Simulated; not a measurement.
# Mn2ErCo3, PBE +U: a self-consistent calculation at fixed positions

Program: an electronic-structure code (development build), plane waves with its own PAW datasets. The cell is a known structure type with other elements put in, then strained and with its atoms displaced. It was generated, and needn't be a real material.

## Input

Lengths are in Å, energies in eV and positions fractional. Keys for the starting density, mixing and convergence are left out.

```yaml
crystal:
  lattice:
    - [2.927253, 5.000115, -0.109103]
    - [-2.998098, 5.041018, -0.024279]
    - [-0.057038, -0.051782, 3.861453]
  atoms:
    - { symbol: Mn, position: [0.32884, 0.332587, 0.502335], spin: 4.5 }
    - { symbol: Mn, position: [0.659526, 0.670527, 0.496068], spin: 4.5 }
    - { symbol: Er, position: [0.001611, 0.997565, 0.022571], spin: 3.0 }
    - { symbol: Co, position: [0.509062, 0.498984, 0.992633], spin: 3.0 }
    - { symbol: Co, position: [0.490168, 0.004095, 0.970789], spin: 3.0 }
    - { symbol: Co, position: [0.99871, 0.495662, 0.983307], spin: 3.0 }
kpoints:
  mp_grid: { grid: [4, 4, 5], shift: [0.0, 0.0, 0.0] }
magnetization:
  spin_polarized: true
scf:
  occupations: { method: tetrahedron }
hamiltonian:
  pseudopotentials: { kind: paw }
  xc: pbe
  hubbard:
    projectors: all-electron-ortho-atomic
    sites:
      - { species: Co, l: d, u_eff: 1.55 }
      - { species: Mn, l: d, u_eff: 6.78 }
basis:
  ecutwfc: 420
```

## Result

- Free energy: -35253.8800 eV per cell, -5875.6467 eV per atom (its zero depends on the PAW datasets)
- Valence electrons: 103
- k-points at the start of the run: 42
- Spin: collinear
- Total spin moment of the cell: about 15.9 μB

Electrons near each atom are the smooth valence density's integral over a sphere (radii in Å: Mn 1.40, Er 1.40, Co 1.39). The spheres may overlap, only waves up to 11 Å⁻¹ are summed, and the values aren't ionic charges. The spin moments are the program's own, from other spheres that don't overlap.

| Atom | Electrons | Spin moment, μB |
|---|---|---|
| Mn 1 | 14.10 | 4.29 |
| Mn 2 | 14.13 | 4.31 |
| Er 3 | 19.86 | 2.39 |
| Co 4 | 16.48 | 1.62 |
| Co 5 | 16.52 | 1.53 |
| Co 6 | 16.48 | 1.60 |

Long-wave Fourier components of the smooth valence density, as its integral over the cell times exp(-iG·r), in electrons:

| h k l | d, Å | Re | Im |
|---|---|---|---|
| 0 1 0 | 5.134 | -9.32 | -0.50 |
| 1 0 0 | 5.069 | -9.78 | -0.62 |
| 1 1 0 | 5.019 | -9.78 | -2.11 |
| 0 0 1 | 3.859 | 35.0 | 2.26 |
| 1 0 -1 | 3.130 | 12.3 | 3.93 |
| 0 1 1 | 3.102 | 12.4 | -2.26 |
| 1 1 -1 | 3.100 | 12.9 | 3.96 |
| 0 1 -1 | 3.068 | 11.3 | 0.99 |
| 1 1 1 | 3.020 | 12.3 | -6.26 |
| 1 0 1 | 3.015 | 12.8 | -3.28 |
| 1 -1 0 | 2.962 | 22.2 | -1.07 |
| 1 2 0 | 2.932 | 22.0 | 1.84 |
| 2 1 0 | 2.895 | 21.8 | 3.20 |
| 0 2 0 | 2.567 | 37.5 | 0.76 |

This state isn't known to be the ground state. An open f shell has many self-consistent states, and a run often ends in a higher one.
